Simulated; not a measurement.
# Tl6U2, PBE +U: a self-consistent calculation at fixed positions

Program: an electronic-structure code (development build), plane waves with its own PAW datasets. The cell matches entry 1540128 of the Crystallography Open Database, at 1.041 times its volume per atom.

## Input

Lengths are in Å, energies in eV and positions fractional. Keys for the starting density, mixing and convergence are left out.

```yaml
crystal:
  lattice:
    - [4.73778117, 4.73778117, 0.0]
    - [0.0, 4.73778117, 4.73778117]
    - [4.73778117, 0.0, 4.73778117]
  atoms:
    - { symbol: Tl, position: [0.0, 0.5, 0.0] }
    - { symbol: Tl, position: [0.5, 0.0, 0.5] }
    - { symbol: Tl, position: [0.0, 0.0, 0.5] }
    - { symbol: Tl, position: [0.5, 0.5, 0.0] }
    - { symbol: Tl, position: [0.0, 0.5, 0.5] }
    - { symbol: Tl, position: [0.5, 0.0, 0.0] }
    - { symbol: U, position: [0.0, 0.0, 0.0] }
    - { symbol: U, position: [0.5, 0.5, 0.5] }
kpoints:
  mp_grid: { grid: [4, 4, 4], shift: [0.0, 0.0, 0.0] }
magnetization:
  spin_polarized: true
scf:
  occupations: { method: fermi_dirac }
hamiltonian:
  pseudopotentials: { kind: paw }
  xc: pbe
  hubbard:
    projectors: all-electron-ortho-atomic
    sites: [{ species: U, l: f, u_eff: 6.28 }]
basis:
  ecutwfc: 420
```

## Result

- Free energy: -96841.9491 eV per cell, -12105.2436 eV per atom (its zero depends on the PAW datasets)
- Energy extrapolated to zero smearing: -96841.8754 eV per cell
- Valence electrons: 106
- k-points at the start of the run: 36 (the crystal's symmetry wasn't imposed)
- Spin: collinear
- Total spin moment of the cell: about 5.9 μB

Electrons near each atom are the smooth valence density's integral over a sphere (radii in Å: Tl 1.40, U 1.40). The spheres may overlap, only waves up to 11 Å⁻¹ are summed, and the values aren't ionic charges. The spin moments are the program's own, from other spheres that don't overlap.

| Atom | Electrons | Spin moment, μB |
|---|---|---|
| Tl 1 | 11.37 | -0.01 |
| Tl 2 | 11.37 | -0.01 |
| Tl 3 | 11.37 | -0.01 |
| Tl 4 | 11.37 | -0.01 |
| Tl 5 | 11.37 | -0.01 |
| Tl 6 | 11.37 | -0.01 |
| U 7 | 10.92 | 2.85 |
| U 8 | 10.92 | 2.85 |

Long-wave Fourier components of the smooth valence density, as the integral over the cell of the density times exp(-iG·r), in electrons:

| h k l | d, Å | Re | Im |
|---|---|---|---|
| 0 1 1 | 4.738 | -1.01 | 0.00 |
| 1 0 1 | 4.738 | -1.01 | 0.00 |
| 1 1 0 | 4.738 | -1.01 | 0.00 |
| 1 2 1 | 3.350 | -2.52 | 0.00 |
| 2 1 1 | 3.350 | -2.52 | 0.00 |
| 0 1 -1 | 3.350 | -2.52 | 0.00 |
| 1 0 -1 | 3.350 | -2.52 | 0.00 |
| 1 1 2 | 3.350 | -2.52 | 0.00 |
| 1 -1 0 | 3.350 | -2.52 | 0.00 |
| 0 0 2 | 2.735 | 46.6 | 0.00 |
| 0 2 0 | 2.735 | 46.6 | 0.00 |
| 2 0 0 | 2.735 | 46.6 | 0.00 |
| 2 2 2 | 2.735 | 46.6 | 0.00 |
| 0 2 2 | 2.369 | 37.4 | 0.00 |

This state isn't known to be the ground state. An open f shell has many self-consistent states, and a run often ends in a higher one.
